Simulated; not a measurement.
# Co4B2, r2SCAN0: a self-consistent calculation at fixed positions

Program: an electronic-structure code (development build), plane waves with its own PAW datasets. The cell is a known structure type with other elements put in, at an estimated volume. It was generated, and needn't be a real material.

## Input

Lengths are in Å, energies in eV and positions fractional. Keys for the starting density, mixing and convergence are left out.

```yaml
crystal:
  lattice:
    - [-2.443581, 2.443581, 1.997395]
    - [2.443581, -2.443581, 1.997395]
    - [2.443581, 2.443581, -1.997395]
  atoms:
    - { symbol: Co, position: [0.663, 0.163, 0.826], spin: 3.0 }
    - { symbol: Co, position: [0.163, 0.337, 0.5], spin: -3.0 }
    - { symbol: Co, position: [0.337, 0.837, 0.174], spin: 3.0 }
    - { symbol: Co, position: [0.837, 0.663, 0.5], spin: 3.0 }
    - { symbol: B, position: [0.25, 0.25, 0.0] }
    - { symbol: B, position: [0.75, 0.75, 0.0] }
kpoints:
  mp_grid: { grid: [6, 6, 5], shift: [0, 0, 0] }
magnetization:
  spin_polarized: true
scf:
  occupations: { method: gaussian, width: 0.072 }
hamiltonian:
  pseudopotentials: { kind: paw }
  xc: r2scan0
basis:
  ecutwfc: 500
```

## Result

- Free energy: -20827.8677 eV per cell, -3471.3113 eV per atom (its zero depends on the PAW datasets)
- Energy extrapolated to zero smearing: -20827.8676 eV per cell
- Valence electrons: 74
- k-points at the start of the run: 55
- Spin: collinear
- Total spin moment of the cell: about 6.0 μB

Electrons near each atom are the smooth valence density's integral over a sphere (radii in Å: Co 1.39, B 1.15). The spheres may overlap, only waves up to 11 Å⁻¹ are summed, and the values aren't ionic charges. The spin moments are the program's own, from other spheres that don't overlap.

| Atom | Electrons | Spin moment, μB |
|---|---|---|
| Co 1 | 17.70 | 1.94 |
| Co 2 | 17.83 | 1.57 |
| Co 3 | 17.78 | 1.70 |
| Co 4 | 17.83 | 1.57 |
| B 5 | 3.35 | -0.13 |
| B 6 | 3.36 | -0.16 |

Long-wave Fourier components of the smooth valence density, as its integral over the cell times exp(-iG·r), in electrons:

| h k l | d, Å | Re | Im |
|---|---|---|---|
| 0 0 1 | 3.456 | -11.3 | -0.03 |
| 1 -1 0 | 3.456 | -11.2 | 0.00 |
| 0 1 -1 | 3.093 | 0.06 | 0.04 |
| 0 1 0 | 3.093 | -0.06 | 0.04 |
| 1 0 0 | 3.093 | 0.06 | -0.05 |
| 1 0 -1 | 3.093 | -0.06 | -0.05 |
| 1 -1 1 | 2.444 | -18.7 | 0.03 |
| 1 -1 -1 | 2.444 | -18.7 | -0.03 |
| 1 1 -1 | 1.997 | 37.2 | 0.00 |
| 1 -2 1 | 1.917 | 27.8 | 0.00 |
| 0 1 1 | 1.917 | 27.9 | 0.00 |
| 0 1 -2 | 1.917 | -27.9 | 0.00 |
| 1 0 1 | 1.917 | -27.9 | 0.04 |
| 1 0 -2 | 1.917 | 27.9 | 0.04 |

This state isn't known to be the ground state.
